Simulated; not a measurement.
# I2H8K4, r2SCAN: a self-consistent calculation at fixed positions

Program: an electronic-structure code (development build), plane waves with its own PAW datasets. The cell is a known structure type with other elements put in, at an estimated volume. It was generated, and needn't be a real material.

## Input

Lengths are in Å, energies in eV and positions fractional. Keys for the starting density, mixing and convergence are left out.

```yaml
crystal:
  lattice:
    - [6.073631, 0.0, 0.0]
    - [0.0, 6.073631, 0.0]
    - [0.0, 0.0, 8.797081]
  atoms:
    - { symbol: I, position: [0.0, 0.0, 0.0] }
    - { symbol: I, position: [0.5, 0.5, 0.5] }
    - { symbol: H, position: [0.201, 0.201, 0.0] }
    - { symbol: H, position: [0.299, 0.701, 0.5] }
    - { symbol: H, position: [0.799, 0.799, 0.0] }
    - { symbol: H, position: [0.701, 0.299, 0.5] }
    - { symbol: H, position: [0.0, 0.0, 0.195] }
    - { symbol: H, position: [0.5, 0.5, 0.695] }
    - { symbol: H, position: [0.5, 0.5, 0.305] }
    - { symbol: H, position: [0.0, 0.0, 0.805] }
    - { symbol: K, position: [0.0, 0.5, 0.25] }
    - { symbol: K, position: [0.0, 0.5, 0.75] }
    - { symbol: K, position: [0.5, 0.0, 0.25] }
    - { symbol: K, position: [0.5, 0.0, 0.75] }
kpoints:
  mp_grid: { grid: [3, 3, 2], shift: [0.5, 0.5, 0.0] }
magnetization:
  spin_polarized: false
scf:
  occupations: { method: cold, width: 0.1749 }
  lower_state_search: "off"
hamiltonian:
  pseudopotentials: { kind: paw }
  xc: r2scan
basis:
  ecutwfc: 500
```

## Result

- Free energy: -21345.1809 eV per cell, -1524.6558 eV per atom (its zero depends on the PAW datasets)
- Energy extrapolated to zero smearing: -21345.1707 eV per cell
- Valence electrons: 78
- k-points at the start of the run: 6
- Spin: not polarised

Electrons near each atom are the smooth valence density's integral over a sphere (radii in Å: I 1.40, H 0.66, K 1.40). The spheres may overlap, only waves up to 11 Å⁻¹ are summed, and the values aren't ionic charges.

| Atom | Electrons |
|---|---|
| I 1 | 15.43 |
| I 2 | 15.43 |
| H 3 | 0.70 |
| H 4 | 0.70 |
| H 5 | 0.70 |
| H 6 | 0.70 |
| H 7 | 0.70 |
| H 8 | 0.70 |
| H 9 | 0.70 |
| H 10 | 0.70 |
| K 11 | 7.80 |
| K 12 | 7.80 |
| K 13 | 7.80 |
| K 14 | 7.80 |

Long-wave Fourier components of the smooth valence density, as its integral over the cell times exp(-iG·r), in electrons:

| h k l | d, Å | Re | Im |
|---|---|---|---|
| 0 1 1 | 4.998 | 29.2 | 0.00 |
| 0 1 -1 | 4.998 | 29.2 | 0.00 |
| 1 0 1 | 4.998 | 29.2 | 0.00 |
| 1 0 -1 | 4.998 | 29.2 | 0.00 |
| 0 0 2 | 4.399 | 0.83 | 0.00 |
| 1 1 0 | 4.295 | 3.94 | 0.00 |
| 1 -1 0 | 4.295 | 3.94 | 0.00 |
| 1 1 1 | 3.859 | -3.02 | 0.00 |
| 1 1 -1 | 3.859 | -3.02 | 0.00 |
| 1 -1 1 | 3.859 | 3.02 | 0.00 |
| 1 -1 -1 | 3.859 | 3.02 | 0.00 |
| 1 1 2 | 3.073 | 39.1 | 0.00 |
| 1 1 -2 | 3.073 | 39.1 | 0.00 |
| 1 -1 2 | 3.073 | 39.1 | 0.00 |

This state isn't known to be the ground state.
